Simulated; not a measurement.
# TiCs2Cl6, PBE: a self-consistent calculation at fixed positions

Program: an electronic-structure code (development build), plane waves with its own PAW datasets. The cell is strained, with displaced atoms. It was generated, and needn't be a real material.

## Input

Lengths are in Å, energies in eV and positions fractional. Keys for the starting density, mixing and convergence are left out.

```yaml
crystal:
  lattice:
    - [-0.097336, 4.809536, 4.996426]
    - [5.142626, -0.244908, 5.143998]
    - [4.951683, 4.766165, -0.053965]
  atoms:
    - { symbol: Ti, position: [0.985443, 0.005985, 0.980272] }
    - { symbol: Cs, position: [0.238878, 0.264235, 0.252933] }
    - { symbol: Cs, position: [0.724806, 0.780212, 0.772901] }
    - { symbol: Cl, position: [0.765664, 0.256859, 0.204981] }
    - { symbol: Cl, position: [0.215638, 0.787777, 0.263382] }
    - { symbol: Cl, position: [0.231922, 0.76375, 0.800797] }
    - { symbol: Cl, position: [0.741584, 0.245145, 0.760879] }
    - { symbol: Cl, position: [0.223067, 0.208866, 0.788294] }
    - { symbol: Cl, position: [0.754617, 0.769358, 0.240541] }
kpoints:
  mp_grid: { grid: [3, 3, 3], shift: [0.5, 0.5, 0.0] }
magnetization:
  spin_polarized: false
scf:
  occupations: { method: fermi_dirac }
  lower_state_search: "off"
hamiltonian:
  pseudopotentials: { kind: paw }
  xc: pbe
basis:
  ecutwfc: 420
```

## Result

- Free energy: -20334.1948 eV per cell, -2259.3550 eV per atom (its zero depends on the PAW datasets)
- Energy extrapolated to zero smearing: -20334.1948 eV per cell
- Valence electrons: 72
- k-points at the start of the run: 14
- Spin: not polarised

Electrons near each atom are the smooth valence density's integral over a sphere (radii in Å: Ti 1.40, Cs 1.40, Cl 1.28). The spheres may overlap, only waves up to 11 Å⁻¹ are summed, and the values aren't ionic charges.

| Atom | Electrons |
|---|---|
| Ti 1 | 11.18 |
| Cs 2 | 6.70 |
| Cs 3 | 6.71 |
| Cl 4 | 6.23 |
| Cl 5 | 6.21 |
| Cl 6 | 6.29 |
| Cl 7 | 6.24 |
| Cl 8 | 6.28 |
| Cl 9 | 6.23 |

Long-wave Fourier components of the smooth valence density, as the integral over the cell of the density times exp(-iG·r), in electrons:

| h k l | d, Å | Re | Im |
|---|---|---|---|
| 0 1 0 | 6.037 | 14.9 | -0.47 |
| 1 0 0 | 5.806 | 12.8 | 1.10 |
| 0 0 1 | 5.738 | 15.8 | 0.74 |
| 1 1 1 | 5.651 | 12.3 | 1.60 |
| 1 1 0 | 5.093 | 9.46 | -0.95 |
| 0 1 1 | 5.089 | 9.62 | 2.04 |
| 1 0 1 | 4.901 | 8.49 | 0.71 |
| 1 -1 0 | 3.635 | 7.69 | 0.46 |
| 1 2 1 | 3.630 | 7.80 | -1.93 |
| 0 1 -1 | 3.604 | 7.73 | -3.28 |
| 1 0 -1 | 3.571 | 8.13 | 1.55 |
| 2 1 1 | 3.464 | 7.15 | -0.11 |
| 1 1 2 | 3.434 | 7.79 | 2.30 |
| 0 2 1 | 3.135 | 7.50 | 0.69 |

This state isn't known to be the ground state.
